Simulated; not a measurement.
# Nb4O11K4, PBE: a self-consistent calculation at fixed positions

Program: an electronic-structure code (development build), plane waves with its own PAW datasets. The cell is a crystal's, with a point defect. It was generated, and needn't be a real material.

## Input

Lengths are in Å, energies in eV and positions fractional. Keys for the starting density, mixing and convergence are left out.

```yaml
crystal:
  lattice:
    - [3.99846523, 3.99846523, 0.0]
    - [-3.99846523, 3.99846523, 0.0]
    - [0.0, 0.0, 7.99693047]
  atoms:
    - { symbol: Nb, position: [0.0, 0.0, 0.0] }
    - { symbol: Nb, position: [0.0, 0.0, 0.5] }
    - { symbol: Nb, position: [0.5, 0.5, 0.999309233], spin: 1.0 }
    - { symbol: Nb, position: [0.5, 0.5, 0.500690767], spin: 1.0 }
    - { symbol: O, position: [0.25, 0.75, 0.0] }
    - { symbol: O, position: [0.25, 0.75, 0.5] }
    - { symbol: O, position: [0.75, 0.25, 0.0] }
    - { symbol: O, position: [0.75, 0.25, 0.5] }
    - { symbol: O, position: [0.25, 0.25, 0.0] }
    - { symbol: O, position: [0.25, 0.25, 0.5] }
    - { symbol: O, position: [0.75, 0.75, 0.0] }
    - { symbol: O, position: [0.75, 0.75, 0.5] }
    - { symbol: O, position: [0.0, 0.0, 0.25] }
    - { symbol: O, position: [0.0, 0.0, 0.75] }
    - { symbol: O, position: [0.5, 0.5, 0.25] }
    - { symbol: K, position: [0.5, 0.0, 0.25] }
    - { symbol: K, position: [0.5, 0.0, 0.75] }
    - { symbol: K, position: [0.0, 0.5, 0.25] }
    - { symbol: K, position: [0.0, 0.5, 0.75] }
kpoints:
  mp_grid: { grid: [3, 3, 3], shift: [0.5, 0.5, 0.0] }
magnetization:
  spin_polarized: true
scf:
  occupations: { method: gaussian, width: 0.0191 }
hamiltonian:
  pseudopotentials: { kind: paw }
  xc: pbe
basis:
  ecutwfc: 420
```

## Result

- Free energy: -30619.4046 eV per cell, -1611.5476 eV per atom (its zero depends on the PAW datasets)
- Energy extrapolated to zero smearing: -30619.4044 eV per cell
- Valence electrons: 154
- k-points at the start of the run: 6
- Spin: collinear
- Total spin moment of the cell: about 1.3 μB

Electrons near each atom are the smooth valence density's integral over a sphere (radii in Å: Nb 1.40, O 0.95, K 1.40). The spheres may overlap, only waves up to 11 Å⁻¹ are summed, and the values aren't ionic charges. The spin moments are the program's own, from other spheres that don't overlap.

| Atom | Electrons | Spin moment, μB |
|---|---|---|
| Nb 1 | 11.97 | 0.05 |
| Nb 2 | 11.97 | 0.05 |
| Nb 3 | 11.77 | 0.13 |
| Nb 4 | 11.77 | 0.13 |
| O 5 | 5.74 | 0.00 |
| O 6 | 5.74 | 0.00 |
| O 7 | 5.74 | 0.00 |
| O 8 | 5.74 | 0.00 |
| O 9 | 5.74 | 0.00 |
| O 10 | 5.74 | 0.00 |
| O 11 | 5.74 | 0.00 |
| O 12 | 5.74 | 0.00 |
| O 13 | 5.74 | -0.01 |
| O 14 | 5.75 | 0.04 |
| O 15 | 5.71 | 0.04 |
| K 16 | 7.94 | 0.00 |
| K 17 | 7.94 | 0.01 |
| K 18 | 7.94 | 0.00 |
| K 19 | 7.94 | 0.01 |

Long-wave Fourier components of the smooth valence density, as its integral over the cell times exp(-iG·r), in electrons:

| h k l | d, Å | Re | Im |
|---|---|---|---|
| 0 0 1 | 7.997 | 0.00 | -5.73 |
| 1 0 0 | 5.655 | 5.61 | 0.00 |
| 0 1 0 | 5.655 | 5.61 | 0.00 |
| 1 0 1 | 4.617 | 0.00 | 5.31 |
| 1 0 -1 | 4.617 | 0.00 | -5.31 |
| 0 1 1 | 4.617 | 0.00 | 5.31 |
| 0 1 -1 | 4.617 | 0.00 | -5.31 |
| 0 0 2 | 3.998 | 34.7 | 0.00 |
| 1 -1 0 | 3.998 | 24.5 | 0.00 |
| 1 1 0 | 3.998 | 24.5 | 0.00 |
| 1 -1 1 | 3.576 | 0.00 | -4.84 |
| 1 -1 -1 | 3.576 | 0.00 | 4.84 |
| 1 1 1 | 3.576 | 0.00 | -4.84 |
| 1 1 -1 | 3.576 | 0.00 | 4.84 |

This state isn't known to be the ground state.
